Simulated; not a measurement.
# S8Tl4Co8, a composed functional +U: a self-consistent calculation at fixed positions

Program: an electronic-structure code (development build), plane waves with its own PAW datasets. The cell is disordered. It was generated, and needn't be a real material.

## Input

Lengths are in Å, energies in eV and positions fractional. Keys for the starting density, mixing and convergence are left out.

```yaml
crystal:
  lattice:
    - [5.994708, 1.142882, 0.096221]
    - [1.244824, 8.150857, -1.049087]
    - [-0.860084, -0.956683, 8.79072]
  atoms:
    - { symbol: S, position: [0.575472, 0.778212, 0.586797] }
    - { symbol: S, position: [0.749705, 0.976858, 0.137998] }
    - { symbol: S, position: [0.952746, 0.166146, 0.328358] }
    - { symbol: S, position: [0.337625, 0.019271, 0.196549] }
    - { symbol: S, position: [0.419919, 0.575812, 0.375008] }
    - { symbol: S, position: [0.829061, 0.439981, 0.541253] }
    - { symbol: S, position: [0.670934, 0.828302, 0.334379] }
    - { symbol: S, position: [0.221465, 0.899503, 0.416194] }
    - { symbol: Tl, position: [0.831239, 0.059973, 0.606181] }
    - { symbol: Tl, position: [0.264705, 0.364988, 0.119096] }
    - { symbol: Tl, position: [0.238622, 0.20301, 0.629697] }
    - { symbol: Tl, position: [0.338864, 0.844588, 0.861881] }
    - { symbol: Co, position: [0.567256, 0.103696, 0.879008] }
    - { symbol: Co, position: [0.442427, 0.485196, 0.683506] }
    - { symbol: Co, position: [0.969374, 0.148169, 0.023555] }
    - { symbol: Co, position: [0.870075, 0.431411, 0.850114] }
    - { symbol: Co, position: [0.90164, 0.766353, 0.863335] }
    - { symbol: Co, position: [0.507326, 0.246289, 0.393293] }
    - { symbol: Co, position: [0.270233, 0.711767, 0.123933] }
    - { symbol: Co, position: [0.036315, 0.677436, 0.543617] }
kpoints:
  mp_grid: { grid: [3, 3, 2], shift: [0.5, 0.5, 0.5] }
magnetization:
  spin_polarized: false
scf:
  occupations: { method: fermi_dirac }
  lower_state_search: "off"
hamiltonian:
  pseudopotentials: { kind: paw }
  xc: { exchange: rpw86, correlation: none }
  hubbard:
    projectors: all-electron-ortho-atomic
    sites: [{ species: Co, l: d, u: 4.76, j: 0.47 }]
basis:
  ecutwfc: 420
```

## Result

- Free energy: -93659.0547 eV per cell, -4682.9527 eV per atom (its zero depends on the PAW datasets)
- Energy extrapolated to zero smearing: -93658.7503 eV per cell
- Valence electrons: 236
- k-points at the start of the run: 9
- Spin: not polarised

Electrons near each atom are the smooth valence density's integral over a sphere (radii in Å: S 1.32, Tl 1.40, Co 1.39). The spheres may overlap, only waves up to 11 Å⁻¹ are summed, and the values aren't ionic charges.

| Atom | Electrons |
|---|---|
| S 1 | 5.21 |
| S 2 | 5.20 |
| S 3 | 5.22 |
| S 4 | 5.29 |
| S 5 | 5.22 |
| S 6 | 5.21 |
| S 7 | 5.16 |
| S 8 | 5.26 |
| Tl 9 | 11.29 |
| Tl 10 | 11.22 |
| Tl 11 | 11.29 |
| Tl 12 | 11.23 |
| Co 13 | 16.15 |
| Co 14 | 16.08 |
| Co 15 | 16.16 |
| Co 16 | 16.00 |
| Co 17 | 16.05 |
| Co 18 | 16.20 |
| Co 19 | 16.06 |
| Co 20 | 16.09 |

Eigenvalues of the Hubbard occupation matrices (for one spin):

- Co 13 3d: 0.29 0.83 0.94 0.97 0.97
- Co 14 3d: 0.22 0.85 0.94 0.97 0.98
- Co 15 3d: 0.35 0.76 0.93 0.96 0.97
- Co 16 3d: 0.18 0.88 0.94 0.98 0.98
- Co 17 3d: 0.28 0.81 0.93 0.97 0.98
- Co 18 3d: 0.30 0.80 0.95 0.96 0.98
- Co 19 3d: 0.22 0.83 0.93 0.98 0.99
- Co 20 3d: 0.37 0.70 0.95 0.97 0.98

Long-wave Fourier components of the smooth valence density, as the integral over the cell of the density times exp(-iG·r), in electrons:

| h k l | d, Å | Re | Im |
|---|---|---|---|
| 0 0 1 | 8.612 | 5.30 | 28.0 |
| 0 1 0 | 7.647 | 6.89 | -6.29 |
| 0 1 -1 | 6.492 | 20.1 | 11.7 |
| 1 0 0 | 5.763 | 1.33 | -9.20 |
| 1 1 0 | 5.514 | 12.7 | 28.1 |
| 0 1 1 | 5.168 | 10.3 | -9.50 |
| 1 1 -1 | 5.085 | -0.62 | -6.12 |
| 1 0 -1 | 4.836 | 37.1 | -8.99 |
| 1 0 1 | 4.744 | -9.11 | 8.78 |
| 0 0 2 | 4.306 | 14.3 | 3.91 |
| 1 1 1 | 4.300 | 1.54 | -29.3 |
| 0 1 -2 | 4.177 | 7.17 | -16.1 |
| 1 -1 0 | 4.032 | -12.3 | -3.11 |
| 0 2 -1 | 3.830 | 2.74 | -13.2 |

This state isn't known to be the ground state. Spin polarisation was switched off, and a magnetic state may lie much lower.
